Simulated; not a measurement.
# I2O4Sr2Bi2, PBE: a self-consistent calculation at fixed positions

Program: an electronic-structure code (development build), plane waves with its own PAW datasets. The cell is strained, with displaced atoms. It was generated, and needn't be a real material.

## Input

Lengths are in Å, energies in eV and positions fractional. Keys for the starting density, mixing and convergence are left out.

```yaml
crystal:
  lattice:
    - [5.913836, -0.215904, 0.031266]
    - [3.205724, -6.961219, -0.010337]
    - [-0.030541, -0.022013, -5.901323]
  atoms:
    - { symbol: I, position: [0.745842, 0.552763, 0.787392] }
    - { symbol: I, position: [0.252959, 0.483476, 0.247963] }
    - { symbol: O, position: [0.283783, 0.969597, 0.020959] }
    - { symbol: O, position: [0.69526, 0.01996, 0.478097] }
    - { symbol: O, position: [0.747376, 0.998046, 0.051713] }
    - { symbol: O, position: [0.225938, 0.009385, 0.479289] }
    - { symbol: Sr, position: [0.400414, 0.237387, 0.70277] }
    - { symbol: Sr, position: [0.625002, 0.80287, 0.175224] }
    - { symbol: Bi, position: [0.111342, 0.845812, 0.756554] }
    - { symbol: Bi, position: [0.879455, 0.177735, 0.284866] }
kpoints:
  mp_grid: { grid: [4, 3, 3], shift: [0.5, 0.0, 0.5] }
magnetization:
  spin_polarized: false
scf:
  occupations: { method: fermi_dirac }
  lower_state_search: "off"
hamiltonian:
  pseudopotentials: { kind: paw }
  xc: pbe
basis:
  ecutwfc: 420
```

## Result

- Free energy: -49181.2695 eV per cell, -4918.1270 eV per atom (its zero depends on the PAW datasets)
- Energy extrapolated to zero smearing: -49181.2695 eV per cell
- Valence electrons: 108
- k-points at the start of the run: 18
- Spin: not polarised

Electrons near each atom are the smooth valence density's integral over a sphere (radii in Å: I 1.40, O 0.95, Sr 1.40, Bi 1.40). The spheres may overlap, only waves up to 11 Å⁻¹ are summed, and the values aren't ionic charges.

| Atom | Electrons |
|---|---|
| I 1 | 15.17 |
| I 2 | 15.16 |
| O 3 | 5.61 |
| O 4 | 5.58 |
| O 5 | 5.60 |
| O 6 | 5.56 |
| Sr 7 | 8.08 |
| Sr 8 | 8.53 |
| Bi 9 | 12.55 |
| Bi 10 | 12.67 |

Long-wave Fourier components of the smooth valence density, as its integral over the cell times exp(-iG·r), in electrons:

| h k l | d, Å | Re | Im |
|---|---|---|---|
| 0 1 0 | 6.840 | 9.87 | 2.19 |
| 0 0 1 | 5.901 | 2.53 | -3.89 |
| 1 1 0 | 5.568 | 4.29 | 1.92 |
| 1 0 0 | 5.281 | 3.18 | 1.34 |
| 0 1 1 | 4.486 | -15.0 | 7.53 |
| 0 1 -1 | 4.450 | 8.47 | 13.1 |
| 1 1 -1 | 4.064 | -15.6 | -3.80 |
| 1 1 1 | 4.036 | 8.55 | -5.36 |
| 1 0 -1 | 3.961 | 1.06 | 4.18 |
| 1 0 1 | 3.910 | -5.18 | 4.05 |
| 1 2 0 | 3.742 | 18.4 | -4.20 |
| 1 -1 0 | 3.487 | 3.81 | 0.51 |
| 0 2 0 | 3.420 | 20.6 | -0.64 |
| 1 2 -1 | 3.161 | 43.0 | -8.29 |

This state isn't known to be the ground state.
